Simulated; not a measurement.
# Tl6Ge2, PBE: a self-consistent calculation at fixed positions

Program: an electronic-structure code (development build), plane waves with its own PAW datasets. The cell is a known structure type with other elements put in, then strained and with its atoms displaced. It was generated, and needn't be a real material.

## Input

Lengths are in Å, energies in eV and positions fractional. Keys for the starting density, mixing and convergence are left out.

```yaml
crystal:
  lattice:
    - [6.642721, -0.025146, 0.033903]
    - [-0.020141, 5.195349, 0.087497]
    - [0.029451, 0.094894, 5.669483]
  atoms:
    - { symbol: Tl, position: [0.990654, 0.271965, 0.639589] }
    - { symbol: Tl, position: [0.563244, 0.225648, 0.693941] }
    - { symbol: Tl, position: [0.534897, 0.774441, 0.328943] }
    - { symbol: Tl, position: [0.933258, 0.747237, 0.309516] }
    - { symbol: Tl, position: [0.252092, 0.706869, 0.829826] }
    - { symbol: Tl, position: [0.759512, 0.257244, 0.152773] }
    - { symbol: Ge, position: [0.291342, 0.260524, 0.162875] }
    - { symbol: Ge, position: [0.723243, 0.781452, 0.808468] }
kpoints:
  mp_grid: { grid: [3, 4, 3], shift: [0.0, 0.5, 0.5] }
magnetization:
  spin_polarized: false
scf:
  occupations: { method: fermi_dirac }
  lower_state_search: "off"
hamiltonian:
  pseudopotentials: { kind: paw }
  xc: pbe
basis:
  ecutwfc: 420
```

## Result

- Free energy: -77251.2668 eV per cell, -9656.4083 eV per atom (its zero depends on the PAW datasets)
- Energy extrapolated to zero smearing: -77251.2016 eV per cell
- Valence electrons: 106
- k-points at the start of the run: 18
- Spin: not polarised

Electrons near each atom are the smooth valence density's integral over a sphere (radii in Å: Tl 1.40, Ge 1.40). The spheres may overlap, only waves up to 11 Å⁻¹ are summed, and the values aren't ionic charges.

| Atom | Electrons |
|---|---|
| Tl 1 | 11.33 |
| Tl 2 | 11.43 |
| Tl 3 | 11.40 |
| Tl 4 | 11.42 |
| Tl 5 | 11.27 |
| Tl 6 | 11.40 |
| Ge 7 | 12.58 |
| Ge 8 | 12.77 |

Long-wave Fourier components of the smooth valence density, as its integral over the cell times exp(-iG·r), in electrons:

| h k l | d, Å | Re | Im |
|---|---|---|---|
| 1 0 0 | 6.642 | -4.72 | 12.1 |
| 0 0 1 | 5.667 | 2.66 | 0.50 |
| 0 1 0 | 5.193 | -0.10 | -0.48 |
| 1 0 1 | 4.334 | -6.33 | -5.46 |
| 1 0 -1 | 4.289 | -1.04 | -4.08 |
| 1 -1 0 | 4.107 | 1.42 | 6.34 |
| 1 1 0 | 4.075 | -9.73 | 4.79 |
| 0 1 1 | 3.894 | -4.71 | -1.36 |
| 0 1 -1 | 3.766 | 2.42 | -1.78 |
| 1 1 1 | 3.361 | 0.75 | 11.3 |
| 1 -1 -1 | 3.358 | 8.05 | 5.76 |
| 2 0 0 | 3.321 | -8.68 | 0.67 |
| 1 -1 1 | 3.294 | -4.59 | -10.0 |
| 1 1 -1 | 3.258 | 2.15 | -0.23 |

This state isn't known to be the ground state.
